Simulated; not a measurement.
# S4Sn2, a composed functional: a self-consistent calculation at fixed positions

Program: an electronic-structure code (development build), plane waves with its own PAW datasets. The cell is a known structure type with other elements put in, at an estimated volume. It was generated, and needn't be a real material.

## Input

Lengths are in Å, energies in eV and positions fractional. Keys for the starting density, mixing and convergence are left out.

```yaml
crystal:
  lattice:
    - [3.943554, 0.0, 0.0]
    - [0.0, 3.943554, 0.0]
    - [0.0, 0.0, 8.05752]
  atoms:
    - { symbol: S, position: [0.0, 0.0, 0.0] }
    - { symbol: S, position: [0.5, 0.5, 0.0] }
    - { symbol: S, position: [0.5, 0.0, 0.63] }
    - { symbol: S, position: [0.0, 0.5, 0.37] }
    - { symbol: Sn, position: [0.5, 0.0, 0.27] }
    - { symbol: Sn, position: [0.0, 0.5, 0.73] }
kpoints:
  mp_grid: { grid: [5, 5, 3], shift: [0.5, 0.5, 0.0] }
magnetization:
  spin_polarized: false
scf:
  occupations: { method: fermi_dirac }
  lower_state_search: "off"
hamiltonian:
  pseudopotentials: { kind: paw }
  xc:
    exchange: { pbe: { weight: 1.0, kappa: 0.536, mu: 0.2428 } }
    correlation: pbe
basis:
  ecutwfc: 420
```

## Result

- Free energy: -15680.2543 eV per cell, -2613.3757 eV per atom (its zero depends on the PAW datasets)
- Energy extrapolated to zero smearing: -15680.1984 eV per cell
- Valence electrons: 52
- k-points at the start of the run: 12
- Spin: not polarised

Electrons near each atom are the smooth valence density's integral over a sphere (radii in Å: S 1.32, Sn 1.40). The spheres may overlap, only waves up to 11 Å⁻¹ are summed, and the values aren't ionic charges.

| Atom | Electrons |
|---|---|
| S 1 | 5.09 |
| S 2 | 5.09 |
| S 3 | 5.17 |
| S 4 | 5.17 |
| Sn 5 | 11.98 |
| Sn 6 | 11.98 |

Long-wave Fourier components of the smooth valence density, as its integral over the cell times exp(-iG·r), in electrons:

| h k l | d, Å | Re | Im |
|---|---|---|---|
| 0 0 1 | 8.057 | 0.11 | 0.00 |
| 0 0 2 | 4.029 | -12.3 | 0.00 |
| 0 1 1 | 3.542 | 0.00 | -13.3 |
| 0 1 -1 | 3.542 | 0.00 | 13.3 |
| 1 0 1 | 3.542 | 0.00 | 13.3 |
| 1 0 -1 | 3.542 | 0.00 | -13.3 |
| 0 1 2 | 2.818 | 0.00 | -0.85 |
| 0 1 -2 | 2.818 | 0.00 | 0.85 |
| 1 0 2 | 2.818 | 0.00 | 0.85 |
| 1 0 -2 | 2.818 | 0.00 | -0.85 |
| 1 1 0 | 2.788 | -15.2 | 0.00 |
| 1 -1 0 | 2.788 | -15.2 | 0.00 |
| 0 0 3 | 2.686 | 12.5 | 0.00 |
| 1 1 1 | 2.635 | 8.57 | 0.00 |

This state isn't known to be the ground state.
